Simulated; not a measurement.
# Cu2F8Na4, PBE: a self-consistent calculation at fixed positions

Program: an electronic-structure code (development build), plane waves with its own PAW datasets. The cell is a slab in vacuum. It was generated, and needn't be a real material.

## Input

Lengths are in Å, energies in eV and positions fractional. Keys for the starting density, mixing and convergence are left out.

```yaml
crystal:
  lattice:
    - [9.293292, 0.0, 0.0]
    - [0.210922, 5.778586, 0.0]
    - [0.0, 0.0, 18.5578044]
  atoms:
    - { symbol: Cu, position: [0.990361, 0.057542, 0.54798121] }
    - { symbol: Cu, position: [0.510311, 0.508949, 0.54222267] }
    - { symbol: F, position: [0.466264, 0.230791, 0.46458407] }
    - { symbol: F, position: [0.960007, 0.226821, 0.44690841] }
    - { symbol: F, position: [0.543413, 0.739888, 0.44652075] }
    - { symbol: F, position: [0.049057, 0.796496, 0.47803465] }
    - { symbol: Na, position: [0.190031, 0.398984, 0.45999676] }
    - { symbol: Na, position: [0.686383, 0.124807, 0.46650313] }
    - { symbol: Na, position: [0.814716, 0.567418, 0.44393979] }
    - { symbol: Na, position: [0.312791, 0.914711, 0.46299769] }
    - { symbol: F, position: [0.186149, 0.155458, 0.55281116] }
    - { symbol: F, position: [0.684335, 0.403956, 0.55606022] }
    - { symbol: F, position: [0.840744, 0.894543, 0.5398534] }
    - { symbol: F, position: [0.327158, 0.659992, 0.54583464] }
kpoints:
  mp_grid: { grid: [2, 3, 1], shift: [0.5, 0.0, 0.0] }
magnetization:
  spin_polarized: false
scf:
  occupations: { method: fermi_dirac }
hamiltonian:
  pseudopotentials: { kind: paw }
  xc: pbe
basis:
  ecutwfc: 420
efield:
  axis: 3
  dipole_correction: true
```

## Result

- Free energy: -25666.4771 eV per cell, -1833.3198 eV per atom (its zero depends on the PAW datasets)
- Energy extrapolated to zero smearing: -25666.3236 eV per cell
- Valence electrons: 130
- k-points at the start of the run: 3
- Spin: not polarised

Electrons near each atom are the smooth valence density's integral over a sphere (radii in Å: Cu 1.40, F 0.96, Na 1.40). The spheres may overlap, only waves up to 11 Å⁻¹ are summed, and the values aren't ionic charges.

| Atom | Electrons |
|---|---|
| Cu 1 | 19.01 |
| Cu 2 | 18.93 |
| F 3 | 6.67 |
| F 4 | 6.66 |
| F 5 | 6.63 |
| F 6 | 6.64 |
| Na 7 | 8.24 |
| Na 8 | 8.36 |
| Na 9 | 8.16 |
| Na 10 | 8.34 |
| F 11 | 6.66 |
| F 12 | 6.74 |
| F 13 | 6.74 |
| F 14 | 6.67 |

Long-wave Fourier components of the smooth valence density, as the integral over the cell of the density times exp(-iG·r), in electrons:

| h k l | d, Å | Re | Im |
|---|---|---|---|
| 0 0 1 | 18.558 | -124 | 2.85 |
| 1 0 0 | 9.287 | 0.13 | 1.77 |
| 0 0 2 | 9.279 | 107 | -5.19 |
| 1 0 1 | 8.305 | 0.74 | -0.68 |
| 1 0 -1 | 8.305 | -0.69 | -2.07 |
| 1 0 2 | 6.564 | -1.60 | -1.02 |
| 1 0 -2 | 6.564 | 0.70 | 1.57 |
| 0 0 3 | 6.186 | -80.8 | 6.62 |
| 0 1 0 | 5.779 | 1.01 | -7.83 |
| 0 1 1 | 5.517 | -0.08 | 7.83 |
| 0 1 -1 | 5.517 | -2.43 | 6.78 |
| 1 0 3 | 5.148 | 2.13 | 3.00 |
| 1 0 -3 | 5.148 | -0.04 | -0.45 |
| 1 1 0 | 4.989 | 35.1 | -11.4 |

This state isn't known to be the ground state.
